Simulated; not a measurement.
# B2P6, PBE: a self-consistent calculation at fixed positions

Program: an electronic-structure code (development build), plane waves with its own PAW datasets. The cell is a known structure type with other elements put in, then strained and with its atoms displaced. It was generated, and needn't be a real material.

## Input

Lengths are in Å, energies in eV and positions fractional. Keys for the starting density, mixing and convergence are left out.

```yaml
crystal:
  lattice:
    - [2.767152, 4.898446, 0.011168]
    - [-2.687231, 4.852303, -0.060634]
    - [0.07452, -0.029641, 5.549843]
  atoms:
    - { symbol: B, position: [0.661767, 0.667253, 0.251348] }
    - { symbol: B, position: [0.340143, 0.330376, 0.750144] }
    - { symbol: P, position: [0.354662, 0.961416, 0.253651] }
    - { symbol: P, position: [0.03218, 0.321484, 0.746247] }
    - { symbol: P, position: [0.690585, 0.349287, 0.252176] }
    - { symbol: P, position: [0.63438, 0.041153, 0.750531] }
    - { symbol: P, position: [0.966202, 0.686719, 0.248796] }
    - { symbol: P, position: [0.31792, 0.638802, 0.751521] }
kpoints:
  mp_grid: { grid: [4, 4, 3], shift: [0.5, 0.0, 0.5] }
magnetization:
  spin_polarized: false
scf:
  occupations: { method: fermi_dirac }
  lower_state_search: "off"
hamiltonian:
  pseudopotentials: { kind: paw }
  xc: pbe
basis:
  ecutwfc: 420
```

## Result

- Free energy: -4834.3240 eV per cell, -604.2905 eV per atom (its zero depends on the PAW datasets)
- Energy extrapolated to zero smearing: -4834.2200 eV per cell
- Valence electrons: 36
- k-points at the start of the run: 24
- Spin: not polarised

Electrons near each atom are the smooth valence density's integral over a sphere (radii in Å: B 1.15, P 1.39). The spheres may overlap, only waves up to 11 Å⁻¹ are summed, and the values aren't ionic charges.

| Atom | Electrons |
|---|---|
| B 1 | 3.93 |
| B 2 | 4.10 |
| P 3 | 4.54 |
| P 4 | 4.33 |
| P 5 | 4.46 |
| P 6 | 4.62 |
| P 7 | 4.32 |
| P 8 | 4.51 |

Long-wave Fourier components of the smooth valence density, as its integral over the cell times exp(-iG·r), in electrons:

| h k l | d, Å | Re | Im |
|---|---|---|---|
| 0 0 1 | 5.548 | -0.16 | 0.01 |
| 1 1 0 | 4.875 | -2.51 | 0.08 |
| 1 0 0 | 4.793 | -2.76 | -0.04 |
| 0 1 0 | 4.725 | -2.55 | -0.16 |
| 1 1 -1 | 3.682 | 5.13 | 0.37 |
| 1 0 1 | 3.660 | 4.88 | -0.28 |
| 0 1 -1 | 3.649 | -5.06 | 0.33 |
| 1 1 1 | 3.643 | -5.01 | -0.07 |
| 1 0 -1 | 3.595 | -4.80 | 0.27 |
| 0 1 1 | 3.548 | 4.88 | -0.16 |
| 2 1 0 | 2.812 | -0.92 | -0.06 |
| 0 0 2 | 2.774 | -11.1 | 0.08 |
| 1 2 0 | 2.771 | -1.31 | -0.03 |
| 1 -1 0 | 2.726 | -1.29 | -0.08 |

This state isn't known to be the ground state.
